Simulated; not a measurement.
# O6CaBa2W, PBE: a self-consistent calculation at fixed positions

Program: an electronic-structure code (development build), plane waves with its own PAW datasets. The cell is strained, with displaced atoms. It was generated, and needn't be a real material.

## Input

Lengths are in Å, energies in eV and positions fractional. Keys for the starting density, mixing and convergence are left out.

```yaml
crystal:
  lattice:
    - [0.031838, 5.852719, -0.125761]
    - [6.11212, 0.031838, -0.024326]
    - [3.089202, 3.031318, -4.340828]
  atoms:
    - { symbol: O, position: [0.290326, 0.165804, 0.016271] }
    - { symbol: O, position: [0.19028, 0.725309, 0.001188] }
    - { symbol: O, position: [0.722311, 0.783749, 0.008736] }
    - { symbol: O, position: [0.769856, 0.253312, 0.029191] }
    - { symbol: Ca, position: [0.494498, 0.507757, 0.024524] }
    - { symbol: Ba, position: [0.692172, 0.23665, 0.538446] }
    - { symbol: Ba, position: [0.277782, 0.747214, 0.499098] }
    - { symbol: W, position: [0.019549, 0.020791, 0.989894] }
    - { symbol: O, position: [0.247448, 0.242593, 0.540274] }
    - { symbol: O, position: [0.782806, 0.77408, 0.435898] }
kpoints:
  mp_grid: { grid: [4, 4, 4], shift: [0.0, 0.5, 0.5] }
magnetization:
  spin_polarized: false
scf:
  occupations: { method: gaussian, width: 0.1558 }
  lower_state_search: "off"
hamiltonian:
  pseudopotentials: { kind: paw }
  xc: pbe
basis:
  ecutwfc: 420
```

## Result

- Free energy: -27517.1508 eV per cell, -2751.7151 eV per atom (its zero depends on the PAW datasets)
- Energy extrapolated to zero smearing: -27517.1508 eV per cell
- Valence electrons: 80
- k-points at the start of the run: 32
- Spin: not polarised

Electrons near each atom are the smooth valence density's integral over a sphere (radii in Å: O 0.95, Ca 1.40, Ba 1.40, W 1.40). The spheres may overlap, only waves up to 11 Å⁻¹ are summed, and the values aren't ionic charges.

| Atom | Electrons |
|---|---|
| O 1 | 5.72 |
| O 2 | 5.67 |
| O 3 | 5.66 |
| O 4 | 5.65 |
| Ca 5 | 8.88 |
| Ba 6 | 7.43 |
| Ba 7 | 7.38 |
| W 8 | 12.97 |
| O 9 | 5.74 |
| O 10 | 5.70 |

Long-wave Fourier components of the smooth valence density, as the integral over the cell of the density times exp(-iG·r), in electrons:

| h k l | d, Å | Re | Im |
|---|---|---|---|
| 0 1 1 | 4.985 | 8.35 | 1.29 |
| 0 1 0 | 4.949 | 7.13 | -0.32 |
| 1 0 1 | 4.921 | 8.05 | 0.66 |
| 1 0 0 | 4.731 | 0.81 | -1.38 |
| 0 0 1 | 4.263 | 16.9 | -1.80 |
| 1 1 1 | 4.248 | 15.1 | -3.57 |
| 1 -1 0 | 4.204 | 14.6 | -2.59 |
| 1 1 2 | 3.065 | 10.4 | -3.07 |
| 0 2 1 | 3.056 | 13.3 | -5.25 |
| 1 -1 1 | 3.031 | 9.53 | -2.41 |
| 1 -1 -1 | 2.956 | 8.89 | 0.69 |
| 1 1 0 | 2.956 | 9.50 | 0.96 |
| 2 0 1 | 2.924 | 11.9 | -2.25 |
| 1 2 2 | 2.611 | -4.01 | -0.72 |

This state isn't known to be the ground state.
